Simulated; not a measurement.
# Sr2Ni2O4, r2SCAN +U: a self-consistent calculation at fixed positions

Program: an electronic-structure code (development build), plane waves with its own PAW datasets. The cell is strained, with displaced atoms. It was generated, and needn't be a real material.

## Input

Lengths are in Å, energies in eV and positions fractional. Keys for the starting density, mixing and convergence are left out.

```yaml
crystal:
  lattice:
    - [3.574234, -0.038673, -0.02712]
    - [1.875467, -8.238886, 0.004691]
    - [0.029649, 0.008734, -3.623045]
  atoms:
    - { symbol: Sr, position: [0.324906, 0.340455, 0.800538] }
    - { symbol: Sr, position: [0.616756, 0.678791, 0.272936] }
    - { symbol: Ni, position: [0.002313, 0.899, 0.72768], spin: 2.0 }
    - { symbol: Ni, position: [0.980616, 0.114185, 0.251615], spin: -2.0 }
    - { symbol: O, position: [0.968225, 0.119877, 0.710619] }
    - { symbol: O, position: [0.018788, 0.875178, 0.260832] }
    - { symbol: O, position: [0.166328, 0.655279, 0.788016] }
    - { symbol: O, position: [0.773057, 0.383909, 0.215242] }
kpoints:
  mp_grid: { grid: [5, 3, 5], shift: [0.0, 0.5, 0.5] }
magnetization:
  spin_polarized: true
scf:
  occupations: { method: fermi_dirac }
hamiltonian:
  pseudopotentials: { kind: paw }
  xc: r2scan
  hubbard:
    projectors: all-electron-ortho-atomic
    sites: [{ species: Ni, l: d, u_eff: 5.84 }]
basis:
  ecutwfc: 500
```

## Result

- Free energy: -21075.5468 eV per cell, -2634.4434 eV per atom (its zero depends on the PAW datasets)
- Energy extrapolated to zero smearing: -21075.5468 eV per cell
- Valence electrons: 80
- k-points at the start of the run: 38
- Spin: collinear
- Total spin moment of the cell: about -2.0 μB

Electrons near each atom are the smooth valence density's integral over a sphere (radii in Å: Sr 1.40, Ni 1.38, O 0.95). The spheres may overlap, only waves up to 11 Å⁻¹ are summed, and the values aren't ionic charges. The spin moments are the program's own, from other spheres that don't overlap.

| Atom | Electrons | Spin moment, μB |
|---|---|---|
| Sr 1 | 8.22 | 0.00 |
| Sr 2 | 8.26 | 0.00 |
| Ni 3 | 18.77 | 0.02 |
| Ni 4 | 18.36 | -1.54 |
| O 5 | 5.94 | -0.09 |
| O 6 | 5.89 | -0.06 |
| O 7 | 5.69 | -0.04 |
| O 8 | 5.70 | -0.08 |

Long-wave Fourier components of the smooth valence density, as its integral over the cell times exp(-iG·r), in electrons:

| h k l | d, Å | Re | Im |
|---|---|---|---|
| 0 1 0 | 8.218 | 18.8 | 0.59 |
| 0 2 0 | 4.109 | -1.16 | 0.80 |
| 0 0 1 | 3.623 | -0.53 | -0.49 |
| 1 1 0 | 3.507 | 32.3 | 0.51 |
| 1 0 0 | 3.476 | 34.9 | 1.39 |
| 0 1 -1 | 3.321 | 4.27 | -3.49 |
| 0 1 1 | 3.309 | -13.9 | -1.13 |
| 1 2 0 | 3.023 | 9.69 | 1.03 |
| 1 -1 0 | 2.964 | 25.8 | 1.60 |
| 0 3 0 | 2.739 | -1.93 | -2.73 |
| 0 2 -1 | 2.724 | 14.2 | -0.43 |
| 0 2 1 | 2.711 | -16.3 | 2.00 |
| 1 1 1 | 2.538 | -25.0 | -0.28 |
| 1 0 1 | 2.529 | 10.7 | 0.87 |

This state isn't known to be the ground state.
